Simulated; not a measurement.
# W2Si2Dy, r2SCAN: a self-consistent calculation at fixed positions

Program: an electronic-structure code (development build), plane waves with its own PAW datasets. The cell is a known structure type with other elements put in, at an estimated volume. It was generated, and needn't be a real material.

## Input

Lengths are in Å, energies in eV and positions fractional. Keys for the starting density, mixing and convergence are left out.

```yaml
crystal:
  lattice:
    - [0.0, 4.087825, 0.0]
    - [4.087825, 0.0, 0.0]
    - [2.043912, 2.043912, -5.047274]
  atoms:
    - { symbol: W, position: [0.75, 0.25, 0.5] }
    - { symbol: W, position: [0.25, 0.75, 0.5] }
    - { symbol: Si, position: [0.375, 0.375, 0.25] }
    - { symbol: Si, position: [0.625, 0.625, 0.75] }
    - { symbol: Dy, position: [0.0, 0.0, 0.0] }
kpoints:
  mp_grid: { grid: [5, 5, 4], shift: [0.5, 0.5, 0.5] }
magnetization:
  spin_polarized: false
scf:
  occupations: { method: cold, width: 0.0346 }
hamiltonian:
  pseudopotentials: { kind: paw }
  xc: r2scan
basis:
  ecutwfc: 500
```

## Result

- Free energy: -32686.6942 eV per cell, -6537.3388 eV per atom (its zero depends on the PAW datasets)
- Energy extrapolated to zero smearing: -32686.6932 eV per cell
- Valence electrons: 56
- k-points at the start of the run: 30
- Spin: not polarised

Electrons near each atom are the smooth valence density's integral over a sphere (radii in Å: W 1.40, Si 1.40, Dy 1.40). The spheres may overlap, only waves up to 11 Å⁻¹ are summed, and the values aren't ionic charges.

| Atom | Electrons |
|---|---|
| W 1 | 12.85 |
| W 2 | 12.85 |
| Si 3 | 4.20 |
| Si 4 | 4.20 |
| Dy 5 | 17.86 |

Long-wave Fourier components of the smooth valence density, as its integral over the cell times exp(-iG·r), in electrons:

| h k l | d, Å | Re | Im |
|---|---|---|---|
| 0 0 1 | 5.047 | -5.55 | 0.00 |
| 0 1 0 | 3.789 | 11.9 | 0.00 |
| 0 1 1 | 3.789 | 12.0 | 0.00 |
| 1 0 0 | 3.789 | 11.9 | 0.00 |
| 1 0 1 | 3.789 | 12.0 | 0.00 |
| 1 1 1 | 2.890 | 0.12 | 0.00 |
| 1 -1 0 | 2.890 | 0.17 | 0.00 |
| 0 1 2 | 2.598 | 12.3 | 0.00 |
| 0 1 -1 | 2.598 | 12.3 | 0.00 |
| 1 0 2 | 2.598 | 12.3 | 0.00 |
| 1 0 -1 | 2.598 | 12.3 | 0.00 |
| 0 0 2 | 2.524 | 21.4 | 0.00 |
| 1 1 0 | 2.508 | 22.5 | 0.00 |
| 1 1 2 | 2.508 | 22.5 | 0.00 |

This state isn't known to be the ground state.
